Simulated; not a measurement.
# Th2Br8, PBE: a self-consistent calculation at fixed positions

Program: an electronic-structure code (development build), plane waves with its own PAW datasets. The cell is strained, with displaced atoms. It was generated, and needn't be a real material.

## Input

Lengths are in Å, energies in eV and positions fractional. Keys for the starting density, mixing and convergence are left out.

```yaml
crystal:
  lattice:
    - [-4.241377, 4.600033, 4.051332]
    - [4.315267, -4.449822, 3.965734]
    - [4.217783, 4.426228, -3.882861]
  atoms:
    - { symbol: Th, position: [0.134782, 0.895207, 0.255891] }
    - { symbol: Th, position: [0.844376, 0.115732, 0.747886] }
    - { symbol: Br, position: [0.3409, 0.780793, 0.570481] }
    - { symbol: Br, position: [0.787707, 0.744203, 0.45279] }
    - { symbol: Br, position: [0.768421, 0.793693, 0.943313] }
    - { symbol: Br, position: [0.785299, 0.33573, 0.059363] }
    - { symbol: Br, position: [0.645401, 0.209595, 0.456544] }
    - { symbol: Br, position: [0.196242, 0.639335, 0.925603] }
    - { symbol: Br, position: [0.268616, 0.210836, 0.066162] }
    - { symbol: Br, position: [0.228838, 0.262561, 0.589034] }
kpoints:
  mp_grid: { grid: [3, 3, 3], shift: [0.5, 0.5, 0.0] }
magnetization:
  spin_polarized: false
scf:
  occupations: { method: fermi_dirac }
  lower_state_search: "off"
hamiltonian:
  pseudopotentials: { kind: paw }
  xc: pbe
basis:
  ecutwfc: 420
```

## Result

- Free energy: -48748.9460 eV per cell, -4874.8946 eV per atom (its zero depends on the PAW datasets)
- Energy extrapolated to zero smearing: -48748.9460 eV per cell
- Valence electrons: 80
- k-points at the start of the run: 14
- Spin: not polarised

Electrons near each atom are the smooth valence density's integral over a sphere (radii in Å: Th 1.40, Br 1.40). The spheres may overlap, only waves up to 11 Å⁻¹ are summed, and the values aren't ionic charges.

| Atom | Electrons |
|---|---|
| Th 1 | 8.54 |
| Th 2 | 8.60 |
| Br 3 | 6.10 |
| Br 4 | 6.18 |
| Br 5 | 6.18 |
| Br 6 | 6.21 |
| Br 7 | 6.17 |
| Br 8 | 6.14 |
| Br 9 | 6.10 |
| Br 10 | 6.19 |

Long-wave Fourier components of the smooth valence density, as its integral over the cell times exp(-iG·r), in electrons:

| h k l | d, Å | Re | Im |
|---|---|---|---|
| 1 -1 0 | 6.217 | 0.13 | -1.42 |
| 0 0 1 | 6.181 | -0.39 | 2.47 |
| 1 0 0 | 6.105 | 9.22 | 0.40 |
| 0 1 0 | 5.897 | 11.3 | -0.91 |
| 0 1 -1 | 5.882 | -9.09 | -0.05 |
| 1 0 -1 | 5.785 | 12.0 | 0.42 |
| 1 -1 1 | 4.511 | -17.5 | -1.58 |
| 1 -1 -1 | 4.266 | 16.8 | 1.47 |
| 1 1 -1 | 4.006 | 2.89 | 0.67 |
| 1 0 1 | 3.624 | 1.69 | -0.08 |
| 2 -1 0 | 3.612 | -0.31 | -0.94 |
| 1 -2 1 | 3.543 | -2.41 | -1.35 |
| 0 1 1 | 3.514 | -1.71 | -1.28 |
| 0 1 -2 | 3.505 | 2.24 | 1.01 |

This state isn't known to be the ground state.
